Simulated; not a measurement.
# Si2Tm2V, PBE: a self-consistent calculation at fixed positions

Program: an electronic-structure code (development build), plane waves with its own PAW datasets. The cell is a known structure type with other elements put in, at an estimated volume. It was generated, and needn't be a real material.

## Input

Lengths are in Å, energies in eV and positions fractional. Keys for the starting density, mixing and convergence are left out.

```yaml
crystal:
  lattice:
    - [0.0, 0.0, 3.970025]
    - [4.220935, -2.830288, 1.985013]
    - [4.220935, 2.830288, -1.985013]
  atoms:
    - { symbol: Si, position: [0.79, 0.71, 0.29] }
    - { symbol: Si, position: [0.21, 0.29, 0.71] }
    - { symbol: Tm, position: [0.5, 0.71218, 0.71218] }
    - { symbol: Tm, position: [0.5, 0.28782, 0.28782] }
    - { symbol: V, position: [0.0, 0.0, 0.0] }
kpoints:
  mp_grid: { grid: [6, 4, 4], shift: [0.5, 0.5, 0.5] }
magnetization:
  spin_polarized: false
scf:
  occupations: { method: fermi_dirac }
  lower_state_search: "off"
hamiltonian:
  pseudopotentials: { kind: paw }
  xc: pbe
basis:
  ecutwfc: 420
```

## Result

- Free energy: -30008.7791 eV per cell, -6001.7558 eV per atom (its zero depends on the PAW datasets)
- Energy extrapolated to zero smearing: -30008.4039 eV per cell
- Valence electrons: 67
- k-points at the start of the run: 30
- Spin: not polarised

Electrons near each atom are the smooth valence density's integral over a sphere (radii in Å: Si 1.40, Tm 1.40, V 1.40). The spheres may overlap, only waves up to 11 Å⁻¹ are summed, and the values aren't ionic charges.

| Atom | Electrons |
|---|---|
| Si 1 | 3.56 |
| Si 2 | 3.56 |
| Tm 3 | 20.97 |
| Tm 4 | 20.97 |
| V 5 | 12.13 |

Long-wave Fourier components of the smooth valence density, as its integral over the cell times exp(-iG·r), in electrons:

| h k l | d, Å | Re | Im |
|---|---|---|---|
| 0 0 1 | 4.702 | 0.36 | 0.00 |
| 0 1 0 | 4.702 | 0.36 | 0.00 |
| 0 1 1 | 4.221 | -18.4 | 0.00 |
| 1 0 -1 | 3.593 | 14.2 | 0.00 |
| 1 1 0 | 3.593 | 14.2 | 0.00 |
| 1 0 0 | 3.250 | -23.5 | 0.00 |
| 1 1 -1 | 3.250 | -23.5 | 0.00 |
| 0 1 -1 | 2.830 | 36.6 | 0.00 |
| 1 0 -2 | 2.575 | 33.1 | 0.00 |
| 1 -1 -1 | 2.575 | 33.1 | 0.00 |
| 1 1 1 | 2.575 | 33.1 | 0.00 |
| 1 2 0 | 2.575 | 33.1 | 0.00 |
| 0 1 2 | 2.520 | 25.3 | 0.00 |
| 0 2 1 | 2.520 | 25.3 | 0.00 |

This state isn't known to be the ground state.
